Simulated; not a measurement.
# LaPb3, a composed functional: a self-consistent calculation at fixed positions

Program: an electronic-structure code (development build), plane waves with its own PAW datasets. The cell is a known structure type with other elements put in, then strained and with its atoms displaced. It was generated, and needn't be a real material.

## Input

Lengths are in Å, energies in eV and positions fractional. Keys for the starting density, mixing and convergence are left out.

```yaml
crystal:
  lattice:
    - [4.97396, 0.073804, 0.007813]
    - [0.073804, 4.975937, 0.002713]
    - [0.007813, 0.002713, 5.111366]
  atoms:
    - { symbol: La, position: [0.998327, 0.00672, 0.000393] }
    - { symbol: Pb, position: [0.957664, 0.493443, 0.508696] }
    - { symbol: Pb, position: [0.503035, 0.036775, 0.529994] }
    - { symbol: Pb, position: [0.479037, 0.496698, 0.024678] }
kpoints:
  mp_grid: { grid: [4, 4, 4], shift: [0.5, 0.0, 0.5] }
magnetization:
  spin_polarized: false
scf:
  occupations: { method: fermi_dirac }
  lower_state_search: "off"
hamiltonian:
  pseudopotentials: { kind: paw }
  xc: { exchange: { rpbe: 0.17, pbe: 0.83 }, correlation: pbe }
basis:
  ecutwfc: 420
```

## Result

- Free energy: -41980.4511 eV per cell, -10495.1128 eV per atom (its zero depends on the PAW datasets)
- Energy extrapolated to zero smearing: -41980.4059 eV per cell
- Valence electrons: 53
- k-points at the start of the run: 32
- Spin: not polarised

Electrons near each atom are the smooth valence density's integral over a sphere (radii in Å: La 1.40, Pb 1.40). The spheres may overlap, only waves up to 11 Å⁻¹ are summed, and the values aren't ionic charges.

| Atom | Electrons |
|---|---|
| La 1 | 8.18 |
| Pb 2 | 12.02 |
| Pb 3 | 12.02 |
| Pb 4 | 12.03 |

Long-wave Fourier components of the smooth valence density, as its integral over the cell times exp(-iG·r), in electrons:

| h k l | d, Å | Re | Im |
|---|---|---|---|
| 0 0 1 | 5.111 | -3.51 | 0.95 |
| 0 1 0 | 4.974 | -3.90 | -3.46 |
| 1 0 0 | 4.972 | -3.91 | 1.70 |
| 1 1 0 | 3.570 | -3.12 | 0.68 |
| 1 0 1 | 3.570 | -3.69 | -3.39 |
| 0 1 1 | 3.567 | -2.86 | 4.40 |
| 0 1 -1 | 3.563 | -3.60 | -0.55 |
| 1 0 -1 | 3.559 | -3.02 | -3.71 |
| 1 -1 0 | 3.466 | -3.37 | -2.49 |
| 1 1 1 | 2.931 | 24.7 | -1.42 |
| 1 1 -1 | 2.923 | 24.7 | 4.20 |
| 1 -1 1 | 2.870 | 24.8 | 1.25 |
| 1 -1 -1 | 2.866 | 23.8 | 6.78 |
| 0 0 2 | 2.556 | 20.7 | -4.86 |

This state isn't known to be the ground state.
